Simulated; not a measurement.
# Cl6Ti2, r2SCAN: a self-consistent calculation at fixed positions

Program: an electronic-structure code (development build), plane waves with its own PAW datasets. The cell is a known structure type with other elements put in, then strained and with its atoms displaced. It was generated, and needn't be a real material.

## Input

Lengths are in Å, energies in eV and positions fractional. Keys for the starting density, mixing and convergence are left out.

```yaml
crystal:
  lattice:
    - [6.100987, -0.002672, -0.036876]
    - [3.043727, 5.326888, -0.004513]
    - [2.996532, 1.788333, 5.897836]
  atoms:
    - { symbol: Cl, position: [0.081073, 0.918068, 0.758087] }
    - { symbol: Cl, position: [0.914015, 0.080393, 0.239899] }
    - { symbol: Cl, position: [0.257865, 0.426634, 0.246321] }
    - { symbol: Cl, position: [0.736782, 0.580517, 0.758323] }
    - { symbol: Ti, position: [0.341728, 0.825138, 0.00054] }
    - { symbol: Ti, position: [0.652206, 0.172326, 0.004] }
    - { symbol: Cl, position: [0.581139, 0.755759, 0.252493] }
    - { symbol: Cl, position: [0.423257, 0.238301, 0.759421] }
kpoints:
  mp_grid: { grid: [4, 4, 3], shift: [0.0, 0.5, 0.0] }
magnetization:
  spin_polarized: false
scf:
  occupations: { method: methfessel_paxton, width: 0.2052 }
  lower_state_search: "off"
hamiltonian:
  pseudopotentials: { kind: paw }
  xc: r2scan
basis:
  ecutwfc: 500
```

## Result

- Free energy: -11524.2793 eV per cell, -1440.5349 eV per atom (its zero depends on the PAW datasets)
- Energy extrapolated to zero smearing: -11524.2674 eV per cell
- Valence electrons: 66
- k-points at the start of the run: 24
- Spin: not polarised

Electrons near each atom are the smooth valence density's integral over a sphere (radii in Å: Cl 1.28, Ti 1.40). The spheres may overlap, only waves up to 11 Å⁻¹ are summed, and the values aren't ionic charges.

| Atom | Electrons |
|---|---|
| Cl 1 | 6.21 |
| Cl 2 | 6.23 |
| Cl 3 | 6.24 |
| Cl 4 | 6.23 |
| Ti 5 | 10.69 |
| Ti 6 | 10.70 |
| Cl 7 | 6.22 |
| Cl 8 | 6.24 |

Long-wave Fourier components of the smooth valence density, as the integral over the cell of the density times exp(-iG·r), in electrons:

| h k l | d, Å | Re | Im |
|---|---|---|---|
| 0 0 1 | 5.911 | 21.5 | -0.30 |
| 1 0 0 | 5.098 | -11.6 | 0.07 |
| 0 1 0 | 5.096 | 9.29 | 0.36 |
| 1 1 1 | 5.055 | 10.4 | 0.26 |
| 0 1 1 | 4.577 | 8.89 | -0.10 |
| 1 1 0 | 4.564 | 9.41 | 0.43 |
| 1 0 1 | 4.518 | -9.95 | -0.18 |
| 1 0 -1 | 3.426 | -8.50 | -0.17 |
| 0 1 -1 | 3.400 | 7.04 | -0.33 |
| 1 1 2 | 3.381 | 7.36 | -0.68 |
| 1 -1 0 | 3.072 | -4.01 | -0.06 |
| 1 2 1 | 3.067 | 3.32 | 0.46 |
| 2 1 1 | 3.050 | -4.05 | -0.48 |
| 1 1 -1 | 2.960 | 6.18 | 0.47 |

This state isn't known to be the ground state.
